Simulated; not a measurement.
# Sr2SbMnO6, a composed functional: a self-consistent calculation at fixed positions

Program: an electronic-structure code (development build), plane waves with its own PAW datasets. The cell matches entry 2101591 of the Crystallography Open Database, at 1.044 times its volume per atom.

## Input

Lengths are in Å, energies in eV and positions fractional. Keys for the starting density, mixing and convergence are left out.

```yaml
crystal:
  lattice:
    - [0.0, 5.606581, 0.0]
    - [5.606581, 0.0, 0.0]
    - [2.803291, 2.803291, -4.078113]
  atoms:
    - { symbol: Sr, position: [0.258, 0.758, 0.484] }
    - { symbol: Sr, position: [0.758, 0.258, 0.484] }
    - { symbol: Sb, position: [0.001, 0.001, 0.998] }
    - { symbol: Mn, position: [0.496, 0.496, 0.008] }
    - { symbol: O, position: [0.767, 0.767, 0.466] }
    - { symbol: O, position: [0.232, 0.232, 0.536] }
    - { symbol: O, position: [0.263, 0.263, 0.956] }
    - { symbol: O, position: [0.263, 0.781, 0.956] }
    - { symbol: O, position: [0.781, 0.781, 0.956] }
    - { symbol: O, position: [0.781, 0.263, 0.956] }
kpoints:
  mp_grid: { grid: [2, 2, 3], shift: [0, 0, 0] }
magnetization:
  spin_polarized: false
scf:
  occupations: { method: gaussian, width: 0.0173 }
hamiltonian:
  pseudopotentials: { kind: paw }
  xc: { preset: r2scan0, exx: 0.169 }
basis:
  ecutwfc: 500
```

## Result

The hybrid ran on the mesh above. Its free energy and density were then corrected to a 4×4×5 mesh, by adding the change that an r2SCAN run showed between the two meshes.

- Free energy: -20926.3204 eV per cell, -2092.6320 eV per atom (its zero depends on the PAW datasets)
- Valence electrons: 86
- k-points at the start of the run: 6
- Spin: not polarised

Electrons near each atom are the smooth valence density's integral over a sphere (radii in Å: Sr 1.40, Sb 1.40, Mn 1.40, O 0.95). The spheres may overlap, only waves up to 11 Å⁻¹ are summed, and the values aren't ionic charges.

| Atom | Electrons |
|---|---|
| Sr 1 | 7.97 |
| Sr 2 | 7.97 |
| Sb 3 | 14.57 |
| Mn 4 | 14.34 |
| O 5 | 5.79 |
| O 6 | 5.82 |
| O 7 | 5.80 |
| O 8 | 5.80 |
| O 9 | 5.80 |
| O 10 | 5.80 |

Long-wave Fourier components of the smooth valence density, as the integral over the cell of the density times exp(-iG·r), in electrons:

| h k l | d, Å | Re | Im |
|---|---|---|---|
| 0 1 0 | 4.620 | 1.39 | -0.56 |
| 0 1 1 | 4.620 | 1.38 | 0.56 |
| 1 0 0 | 4.620 | 1.39 | -0.56 |
| 1 0 1 | 4.620 | 1.38 | 0.56 |
| 0 0 1 | 4.078 | 19.9 | 4.13 |
| 1 -1 0 | 3.965 | 20.6 | 0.00 |
| 1 1 1 | 3.965 | 20.4 | 0.00 |
| 1 1 0 | 2.843 | 18.1 | -0.49 |
| 1 1 2 | 2.843 | 18.2 | 0.50 |
| 1 -1 1 | 2.843 | 18.2 | 0.50 |
| 1 -1 -1 | 2.843 | 18.2 | -0.50 |
| 0 2 1 | 2.803 | 17.9 | 0.01 |
| 2 0 1 | 2.803 | 17.9 | 0.01 |
| 0 1 -1 | 2.446 | -3.20 | -1.17 |

This state isn't known to be the ground state. Spin polarisation was switched off, and a magnetic state may lie much lower.
